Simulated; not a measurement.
# Co2Ca2S2O2, PBE: a self-consistent calculation at fixed positions

Program: an electronic-structure code (development build), plane waves with its own PAW datasets. The cell is a known structure type with other elements put in, at an estimated volume. It was generated, and needn't be a real material.

## Input

Lengths are in Å, energies in eV and positions fractional. Keys for the starting density, mixing and convergence are left out.

```yaml
crystal:
  lattice:
    - [1.875991, 3.249311, 0.0]
    - [-1.875991, 3.249311, 0.0]
    - [0.0, 0.0, 11.349248]
  atoms:
    - { symbol: Co, position: [0.0, 0.0, 0.44016] }
    - { symbol: Co, position: [0.0, 0.0, 0.94016] }
    - { symbol: Ca, position: [0.33333, 0.33334, 0.70707] }
    - { symbol: Ca, position: [0.66667, 0.66666, 0.20707] }
    - { symbol: S, position: [0.66667, 0.66666, 0.52821] }
    - { symbol: S, position: [0.33333, 0.33334, 0.02821] }
    - { symbol: O, position: [0.0, 0.0, 0.2756] }
    - { symbol: O, position: [0.0, 0.0, 0.7756] }
kpoints:
  mp_grid: { grid: [6, 6, 2], shift: [0.0, 0.0, 0.0] }
magnetization:
  spin_polarized: false
scf:
  occupations: { method: fermi_dirac }
  lower_state_search: "off"
hamiltonian:
  pseudopotentials: { kind: paw }
  xc: pbe
basis:
  ecutwfc: 420
```

## Result

- Free energy: -16831.1942 eV per cell, -2103.8993 eV per atom (its zero depends on the PAW datasets)
- Energy extrapolated to zero smearing: -16831.0366 eV per cell
- Valence electrons: 78
- k-points at the start of the run: 14
- Spin: not polarised

Electrons near each atom are the smooth valence density's integral over a sphere (radii in Å: Co 1.39, Ca 1.40, S 1.32, O 0.95). The spheres may overlap, only waves up to 11 Å⁻¹ are summed, and the values aren't ionic charges.

| Atom | Electrons |
|---|---|
| Co 1 | 16.70 |
| Co 2 | 16.70 |
| Ca 3 | 8.56 |
| Ca 4 | 8.56 |
| S 5 | 5.34 |
| S 6 | 5.34 |
| O 7 | 5.66 |
| O 8 | 5.66 |

Long-wave Fourier components of the smooth valence density, as its integral over the cell times exp(-iG·r), in electrons:

| h k l | d, Å | Re | Im |
|---|---|---|---|
| 0 0 2 | 5.675 | 6.88 | 12.9 |
| 0 1 0 | 3.249 | 26.6 | 0.00 |
| 1 0 0 | 3.249 | 26.6 | 0.00 |
| 1 1 0 | 3.249 | 26.6 | 0.00 |
| 0 1 1 | 3.124 | 8.86 | -2.07 |
| 0 1 -1 | 3.124 | -8.86 | -2.07 |
| 1 0 1 | 3.124 | 8.86 | -2.07 |
| 1 0 -1 | 3.124 | -8.86 | -2.07 |
| 1 1 1 | 3.124 | -8.86 | 2.07 |
| 1 1 -1 | 3.124 | 8.86 | 2.07 |
| 0 0 4 | 2.837 | 17.4 | 25.6 |
| 0 1 2 | 2.820 | 11.9 | 22.8 |
| 0 1 -2 | 2.820 | 11.9 | -22.8 |
| 1 0 2 | 2.820 | 11.9 | 22.8 |

This state isn't known to be the ground state.
